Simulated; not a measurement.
# F6LuV, r2SCAN with spin-orbit coupling: a self-consistent calculation at fixed positions

Program: an electronic-structure code (development build), plane waves with its own PAW datasets. The cell is a known structure type with other elements put in, then strained and with its atoms displaced. It was generated, and needn't be a real material.

## Input

Lengths are in Å, energies in eV and positions fractional. Keys for the starting density, mixing and convergence are left out.

```yaml
crystal:
  lattice:
    - [0.080155, 4.119206, 4.196034]
    - [4.253905, 0.013582, 4.262607]
    - [4.217077, 4.148951, 0.05041]
  atoms:
    - { symbol: F, position: [0.243979, 0.743994, 0.238836] }
    - { symbol: F, position: [0.248718, 0.728726, 0.741054] }
    - { symbol: F, position: [0.781327, 0.279346, 0.689341] }
    - { symbol: F, position: [0.758508, 0.225718, 0.230076] }
    - { symbol: F, position: [0.237111, 0.296294, 0.736157] }
    - { symbol: F, position: [0.742809, 0.74247, 0.202903] }
    - { symbol: Lu, position: [0.972379, 0.010792, 0.986289] }
    - { symbol: V, position: [0.526913, 0.439555, 0.517787], spin: 2, spin_axis: [-0.1758, 0.73936, 0.64996] }
kpoints:
  mp_grid: { grid: [4, 4, 4], shift: [0.5, 0.5, 0.5] }
magnetization:
  noncollinear: true
  spin_orbit: true
scf:
  occupations: { method: fermi_dirac }
hamiltonian:
  pseudopotentials: { kind: paw_fr }
  xc: r2scan
basis:
  ecutwfc: 500
```

## Result

- Free energy: -22504.3940 eV per cell, -2813.0493 eV per atom (its zero depends on the PAW datasets)
- Energy extrapolated to zero smearing: -22504.3928 eV per cell
- Valence electrons: 80
- k-points at the start of the run: 64
- Spin: spinor wavefunctions
- Total spin moment of the cell: about (-0.3, 1.5, 1.3) μB

Electrons near each atom are the smooth valence density's integral over a sphere (radii in Å: F 0.96, Lu 1.40, V 1.40). The spheres may overlap, only waves up to 11 Å⁻¹ are summed, and the values aren't ionic charges. The spin moments are the program's own, under a smooth weight round each atom that overlaps its neighbours', so an atom can show some of a neighbour's spin and they needn't add up to the total.

| Atom | Electrons | Spin moment (x, y, z), μB |
|---|---|---|
| F 1 | 6.72 | 0.00, 0.01, 0.01 |
| F 2 | 6.73 | -0.01, 0.05, 0.04 |
| F 3 | 6.83 | -0.03, 0.12, 0.10 |
| F 4 | 6.81 | -0.01, 0.06, 0.05 |
| F 5 | 6.75 | -0.02, 0.09, 0.08 |
| F 6 | 6.74 | 0.00, 0.02, 0.02 |
| Lu 7 | 23.22 | 0.00, 0.00, 0.00 |
| V 8 | 12.34 | -0.30, 1.27, 1.12 |

Long-wave Fourier components of the smooth valence density, as its integral over the cell times exp(-iG·r), in electrons:

| h k l | d, Å | Re | Im |
|---|---|---|---|
| 1 1 1 | 4.876 | 8.09 | 2.62 |
| 0 1 0 | 4.854 | 7.73 | -4.55 |
| 0 0 1 | 4.799 | 10.4 | 2.65 |
| 1 0 0 | 4.753 | 12.5 | 5.02 |
| 1 1 0 | 4.203 | 41.5 | 4.53 |
| 0 1 1 | 4.194 | 41.4 | 2.73 |
| 1 0 1 | 4.127 | 40.6 | 4.58 |
| 1 2 1 | 3.011 | 14.7 | 1.94 |
| 1 1 2 | 2.957 | 13.2 | 1.33 |
| 0 1 -1 | 2.951 | 14.4 | 8.33 |
| 2 1 1 | 2.939 | 13.5 | 5.58 |
| 1 0 -1 | 2.928 | 13.4 | 0.55 |
| 1 -1 0 | 2.926 | 12.2 | 3.69 |
| 1 2 2 | 2.552 | 3.33 | -0.49 |

This state isn't known to be the ground state.
